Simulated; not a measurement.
# Mn2Ga2Zn2, PBE: a self-consistent calculation at fixed positions

Program: an electronic-structure code (development build), plane waves with its own PAW datasets. The cell is a known structure type with other elements put in, at an estimated volume. It was generated, and needn't be a real material.

## Input

Lengths are in Å, energies in eV and positions fractional. Keys for the starting density, mixing and convergence are left out.

```yaml
crystal:
  lattice:
    - [3.597594, 0.0, 0.0]
    - [0.0, 3.597594, 0.0]
    - [0.0, 0.0, 6.708593]
  atoms:
    - { symbol: Mn, position: [0.0, 0.0, 0.0] }
    - { symbol: Mn, position: [0.5, 0.5, 0.0] }
    - { symbol: Ga, position: [0.0, 0.5, 0.1764] }
    - { symbol: Ga, position: [0.5, 0.0, 0.8236] }
    - { symbol: Zn, position: [0.0, 0.5, 0.6414] }
    - { symbol: Zn, position: [0.5, 0.0, 0.3586] }
kpoints:
  mp_grid: { grid: [5, 5, 3], shift: [0.5, 0.5, 0.0] }
magnetization:
  spin_polarized: false
scf:
  occupations: { method: fermi_dirac }
  lower_state_search: "off"
hamiltonian:
  pseudopotentials: { kind: paw }
  xc: pbe
basis:
  ecutwfc: 420
```

## Result

- Free energy: -21996.6861 eV per cell, -3666.1143 eV per atom (its zero depends on the PAW datasets)
- Energy extrapolated to zero smearing: -21996.5782 eV per cell
- Valence electrons: 80
- k-points at the start of the run: 12
- Spin: not polarised

Electrons near each atom are the smooth valence density's integral over a sphere (radii in Å: Mn 1.40, Ga 1.40, Zn 1.40). The spheres may overlap, only waves up to 11 Å⁻¹ are summed, and the values aren't ionic charges.

| Atom | Electrons |
|---|---|
| Mn 1 | 15.62 |
| Mn 2 | 15.62 |
| Ga 3 | 13.11 |
| Ga 4 | 13.11 |
| Zn 5 | 11.02 |
| Zn 6 | 11.02 |

Long-wave Fourier components of the smooth valence density, as its integral over the cell times exp(-iG·r), in electrons:

| h k l | d, Å | Re | Im |
|---|---|---|---|
| 0 0 1 | 6.709 | 24.5 | 0.00 |
| 0 0 2 | 3.354 | 7.17 | 0.00 |
| 0 1 1 | 3.171 | 0.00 | 3.31 |
| 0 1 -1 | 3.171 | 0.00 | -3.31 |
| 1 0 1 | 3.171 | 0.00 | -3.31 |
| 1 0 -1 | 3.171 | 0.00 | 3.31 |
| 1 1 0 | 2.544 | -13.0 | 0.00 |
| 1 -1 0 | 2.544 | -13.0 | 0.00 |
| 0 1 2 | 2.453 | 0.00 | 27.4 |
| 0 1 -2 | 2.453 | 0.00 | -27.4 |
| 1 0 2 | 2.453 | 0.00 | -27.4 |
| 1 0 -2 | 2.453 | 0.00 | 27.4 |
| 1 1 1 | 2.379 | 19.7 | 0.00 |
| 1 1 -1 | 2.379 | 19.7 | 0.00 |

This state isn't known to be the ground state.
